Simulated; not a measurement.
# O2Ag4, PBE: a self-consistent calculation at fixed positions

Program: an electronic-structure code (development build), plane waves with its own PAW datasets. The cell matches entry 4318188 of the Crystallography Open Database, at 1.050 times its volume per atom.

## Input

Lengths are in Å, energies in eV and positions fractional. Keys for the starting density, mixing and convergence are left out.

```yaml
crystal:
  lattice:
    - [4.808772, 0.0, 0.0]
    - [0.0, 4.808772, 0.0]
    - [0.0, 0.0, 4.808772]
  atoms:
    - { symbol: O, position: [0.0, 0.0, 0.0] }
    - { symbol: O, position: [0.5, 0.5, 0.5] }
    - { symbol: Ag, position: [0.25, 0.25, 0.25] }
    - { symbol: Ag, position: [0.75, 0.75, 0.25] }
    - { symbol: Ag, position: [0.25, 0.75, 0.75] }
    - { symbol: Ag, position: [0.75, 0.25, 0.75] }
kpoints:
  mp_grid: { grid: [4, 4, 4], shift: [0.0, 0.0, 0.0] }
magnetization:
  spin_polarized: false
scf:
  occupations: { method: fermi_dirac }
  lower_state_search: "off"
hamiltonian:
  pseudopotentials: { kind: paw }
  xc: pbe
basis:
  ecutwfc: 420
```

## Result

- Free energy: -31492.6922 eV per cell, -5248.7820 eV per atom (its zero depends on the PAW datasets)
- Energy extrapolated to zero smearing: -31492.6853 eV per cell
- Valence electrons: 88
- k-points at the start of the run: 10
- Spin: not polarised

Electrons near each atom are the smooth valence density's integral over a sphere (radii in Å: O 0.95, Ag 1.40). The spheres may overlap, only waves up to 11 Å⁻¹ are summed, and the values aren't ionic charges.

| Atom | Electrons |
|---|---|
| O 1 | 5.63 |
| O 2 | 5.63 |
| Ag 3 | 18.07 |
| Ag 4 | 18.07 |
| Ag 5 | 18.07 |
| Ag 6 | 18.07 |

Long-wave Fourier components of the smooth valence density, as its integral over the cell times exp(-iG·r), in electrons:

| h k l | d, Å | Re | Im |
|---|---|---|---|
| 0 1 1 | 3.400 | 9.43 | 0.00 |
| 0 1 -1 | 3.400 | 9.43 | 0.00 |
| 1 0 1 | 3.400 | 9.43 | 0.00 |
| 1 0 -1 | 3.400 | 9.43 | 0.00 |
| 1 1 0 | 3.400 | 9.43 | 0.00 |
| 1 -1 0 | 3.400 | 9.43 | 0.00 |
| 1 1 1 | 2.776 | 0.00 | 47.6 |
| 1 1 -1 | 2.776 | 0.00 | -47.6 |
| 1 -1 1 | 2.776 | 0.00 | -47.6 |
| 1 -1 -1 | 2.776 | 0.00 | 47.6 |
| 0 0 2 | 2.404 | -34.4 | 0.00 |
| 0 2 0 | 2.404 | -34.4 | 0.00 |
| 2 0 0 | 2.404 | -34.4 | 0.00 |
| 1 1 2 | 1.963 | 5.85 | 0.00 |

This state isn't known to be the ground state.
